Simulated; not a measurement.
# Lu2Se6, a composed functional: a self-consistent calculation at fixed positions

Program: an electronic-structure code (development build), plane waves with its own PAW datasets. The cell is a known structure type with other elements put in, then strained and with its atoms displaced. It was generated, and needn't be a real material.

## Input

Lengths are in Å, energies in eV and positions fractional. Keys for the starting density, mixing and convergence are left out.

```yaml
crystal:
  lattice:
    - [7.070301, 0.018378, -0.001819]
    - [0.018378, 7.369819, 0.031462]
    - [-0.001062, 0.018365, 4.038232]
  atoms:
    - { symbol: Lu, position: [0.985343, 0.962276, 0.049763] }
    - { symbol: Lu, position: [0.537859, 0.517783, 0.028932] }
    - { symbol: Se, position: [0.140201, 0.64734, 0.548054] }
    - { symbol: Se, position: [0.677418, 0.769163, 0.561868] }
    - { symbol: Se, position: [0.783945, 0.324991, 0.465481] }
    - { symbol: Se, position: [0.325606, 0.190921, 0.461012] }
    - { symbol: Se, position: [0.016592, 0.48364, 0.178486] }
    - { symbol: Se, position: [0.502893, 0.029592, 0.836127] }
kpoints:
  mp_grid: { grid: [3, 3, 5], shift: [0.0, 0.0, 0.0] }
magnetization:
  spin_polarized: false
scf:
  occupations: { method: cold, width: 0.1412 }
  lower_state_search: "off"
hamiltonian:
  pseudopotentials: { kind: paw }
  xc: { exchange: slater, correlation: pbe }
basis:
  ecutwfc: 420
```

## Result

- Free energy: -60893.0441 eV per cell, -7611.6305 eV per atom (its zero depends on the PAW datasets)
- Energy extrapolated to zero smearing: -60893.0431 eV per cell
- Valence electrons: 146
- k-points at the start of the run: 23
- Spin: not polarised

Electrons near each atom are the smooth valence density's integral over a sphere (radii in Å: Lu 1.40, Se 1.40). The spheres may overlap, only waves up to 11 Å⁻¹ are summed, and the values aren't ionic charges.

| Atom | Electrons |
|---|---|
| Lu 1 | 22.51 |
| Lu 2 | 22.67 |
| Se 3 | 15.15 |
| Se 4 | 14.94 |
| Se 5 | 14.96 |
| Se 6 | 14.91 |
| Se 7 | 15.25 |
| Se 8 | 14.94 |

Long-wave Fourier components of the smooth valence density, as its integral over the cell times exp(-iG·r), in electrons:

| h k l | d, Å | Re | Im |
|---|---|---|---|
| 0 1 0 | 7.370 | -9.18 | 3.23 |
| 1 0 0 | 7.070 | -0.35 | 9.42 |
| 1 1 0 | 5.115 | 0.12 | 3.87 |
| 1 -1 0 | 5.089 | 8.78 | -12.2 |
| 0 0 1 | 4.038 | 1.42 | -7.37 |
| 0 2 0 | 3.685 | 27.0 | -4.64 |
| 0 1 1 | 3.555 | -3.36 | 22.5 |
| 2 0 0 | 3.535 | 30.8 | -14.6 |
| 0 1 -1 | 3.528 | 16.2 | -11.3 |
| 1 0 -1 | 3.507 | 0.60 | 25.3 |
| 1 0 1 | 3.506 | -2.11 | -18.6 |
| 1 2 0 | 3.275 | -21.6 | 13.7 |
| 1 -2 0 | 3.261 | 30.7 | -17.7 |
| 2 1 0 | 3.194 | 34.2 | 29.3 |

This state isn't known to be the ground state.
